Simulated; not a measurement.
# Ni2HoSi2, r2SCAN +U: a self-consistent calculation at fixed positions

Program: an electronic-structure code (development build), plane waves with its own PAW datasets. The cell matches entry 1537823 of the Crystallography Open Database, at 0.978 times its volume per atom.

## Input

Lengths are in Å, energies in eV and positions fractional. Keys for the starting density, mixing and convergence are left out.

```yaml
crystal:
  lattice:
    - [-1.95460295, 1.95460295, 4.72866996]
    - [1.95460295, -1.95460295, 4.72866996]
    - [1.95460295, 1.95460295, -4.72866996]
  atoms:
    - { symbol: Ni, position: [0.75, 0.25, 0.5], spin: 2.0 }
    - { symbol: Ni, position: [0.25, 0.75, 0.5], spin: 2.0 }
    - { symbol: Ho, position: [0.0, 0.0, 0.0], spin: 4.0 }
    - { symbol: Si, position: [0.39, 0.39, 0.0] }
    - { symbol: Si, position: [0.61, 0.61, 0.0] }
kpoints:
  mp_grid: { grid: [5, 5, 6], shift: [0.5, 0.5, 0.5] }
magnetization:
  spin_polarized: true
scf:
  occupations: { method: cold, width: 0.0139 }
hamiltonian:
  pseudopotentials: { kind: paw }
  xc: r2scan
  hubbard:
    projectors: all-electron-ortho-atomic
    sites:
      - { species: Ho, l: f, u: 6.33, j: 0.46 }
      - { species: Ni, l: d, u: 5.1, j: 0.61 }
basis:
  ecutwfc: 500
```

## Result

- Free energy: -24300.8893 eV per cell, -4860.1779 eV per atom (its zero depends on the PAW datasets)
- Energy extrapolated to zero smearing: -24300.8893 eV per cell
- Valence electrons: 65
- k-points at the start of the run: 75 (the crystal's symmetry wasn't imposed)
- Spin: collinear
- Total spin moment of the cell: about 5.4 μB

Electrons near each atom are the smooth valence density's integral over a sphere (radii in Å: Ni 1.38, Ho 1.40, Si 1.40). The spheres may overlap, only waves up to 11 Å⁻¹ are summed, and the values aren't ionic charges. The spin moments are the program's own, from other spheres that don't overlap.

| Atom | Electrons | Spin moment, μB |
|---|---|---|
| Ni 1 | 17.98 | 0.70 |
| Ni 2 | 17.98 | 0.70 |
| Ho 3 | 18.85 | 4.08 |
| Si 4 | 3.97 | -0.01 |
| Si 5 | 3.97 | -0.01 |

Long-wave Fourier components of the smooth valence density, as its integral over the cell times exp(-iG·r), in electrons:

| h k l | d, Å | Re | Im |
|---|---|---|---|
| 1 1 -1 | 4.729 | -14.0 | 0.00 |
| 0 1 0 | 3.613 | 12.4 | 0.00 |
| 0 1 -1 | 3.613 | 12.4 | 0.00 |
| 1 0 0 | 3.613 | 12.4 | 0.00 |
| 1 0 -1 | 3.613 | 12.4 | 0.00 |
| 0 0 1 | 2.764 | -12.0 | 0.00 |
| 1 -1 0 | 2.764 | -12.0 | 0.00 |
| 1 2 -2 | 2.454 | 11.8 | 0.00 |
| 1 2 -1 | 2.454 | 11.8 | 0.00 |
| 2 1 -2 | 2.454 | 11.8 | 0.00 |
| 2 1 -1 | 2.454 | 11.8 | 0.00 |
| 0 2 -1 | 2.386 | 35.3 | 0.00 |
| 1 1 0 | 2.386 | 35.3 | 0.00 |
| 2 0 -1 | 2.386 | 35.3 | 0.00 |

This state isn't known to be the ground state. An open f shell has many self-consistent states, and a run often ends in a higher one.
